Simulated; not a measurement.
# Ni2Pt4H4, PBE +U: a self-consistent calculation at fixed positions

Program: an electronic-structure code (development build), plane waves with its own PAW datasets. The cell is a known structure type with other elements put in, at an estimated volume. It was generated, and needn't be a real material.

## Input

Lengths are in Å, energies in eV and positions fractional. Keys for the starting density, mixing and convergence are left out.

```yaml
crystal:
  lattice:
    - [1.77369068, 3.07211974, 4.88992962]
    - [-1.77369068, 3.07211974, 0.0]
    - [1.77369068, 3.07211974, -4.88992962]
  atoms:
    - { symbol: Ni, position: [0.0, 0.0, 0.0], spin: 2.0 }
    - { symbol: Ni, position: [0.5, 0.0, 0.5], spin: -2.0 }
    - { symbol: Pt, position: [0.27965, 0.3334, 0.05365] }
    - { symbol: Pt, position: [0.77965, 0.3334, 0.55365] }
    - { symbol: Pt, position: [0.22035, 0.6666, 0.44635] }
    - { symbol: Pt, position: [0.72035, 0.6666, 0.94635] }
    - { symbol: H, position: [0.38965, 0.3334, 0.94365] }
    - { symbol: H, position: [0.88965, 0.3334, 0.44365] }
    - { symbol: H, position: [0.11035, 0.6666, 0.55635] }
    - { symbol: H, position: [0.61035, 0.6666, 0.05635] }
kpoints:
  mp_grid: { grid: [4, 6, 4], shift: [0.0, 0.5, 0.0] }
magnetization:
  spin_polarized: true
scf:
  occupations: { method: fermi_dirac }
hamiltonian:
  pseudopotentials: { kind: paw }
  xc: pbe
  hubbard: { projectors: atomic, sites: [{ species: Ni, l: d, u_eff: 2.23 }] }
basis:
  ecutwfc: 420
```

## Result

- Free energy: -61805.9421 eV per cell, -6180.5942 eV per atom (its zero depends on the PAW datasets)
- Energy extrapolated to zero smearing: -61805.8709 eV per cell
- Valence electrons: 112
- k-points at the start of the run: 48
- Spin: collinear
- Total spin moment of the cell: about -1.9 μB

Electrons near each atom are the smooth valence density's integral over a sphere (radii in Å: Ni 1.38, Pt 1.40, H 0.66). The spheres may overlap, only waves up to 11 Å⁻¹ are summed, and the values aren't ionic charges. The spin moments are the program's own, from other spheres that don't overlap.

| Atom | Electrons | Spin moment, μB |
|---|---|---|
| Ni 1 | 18.69 | -0.62 |
| Ni 2 | 18.69 | -0.62 |
| Pt 3 | 17.66 | -0.03 |
| Pt 4 | 17.66 | -0.03 |
| Pt 5 | 17.66 | -0.03 |
| Pt 6 | 17.66 | -0.03 |
| H 7 | 1.77 | 0.00 |
| H 8 | 1.77 | 0.00 |
| H 9 | 1.77 | 0.00 |
| H 10 | 1.77 | 0.00 |

Long-wave Fourier components of the smooth valence density, as its integral over the cell times exp(-iG·r), in electrons:

| h k l | d, Å | Re | Im |
|---|---|---|---|
| 1 0 -1 | 4.890 | 37.6 | 0.00 |
| 0 1 0 | 3.072 | 4.12 | 0.00 |
| 1 0 1 | 3.072 | 4.15 | 0.00 |
| 1 1 1 | 3.072 | 4.14 | 0.00 |
| 0 0 2 | 2.601 | 56.4 | 0.00 |
| 1 1 -1 | 2.601 | -9.27 | 0.00 |
| 1 -1 -1 | 2.601 | 56.4 | 0.00 |
| 2 0 0 | 2.601 | -9.29 | 0.00 |
| 0 1 2 | 2.601 | -9.28 | 0.00 |
| 2 1 0 | 2.601 | 56.4 | 0.00 |
| 2 0 -2 | 2.445 | -7.22 | 0.00 |
| 1 0 -3 | 1.913 | 35.9 | 0.00 |
| 2 1 -2 | 1.913 | 25.9 | 0.00 |
| 2 -1 -2 | 1.913 | 35.9 | 0.00 |

This state isn't known to be the ground state.
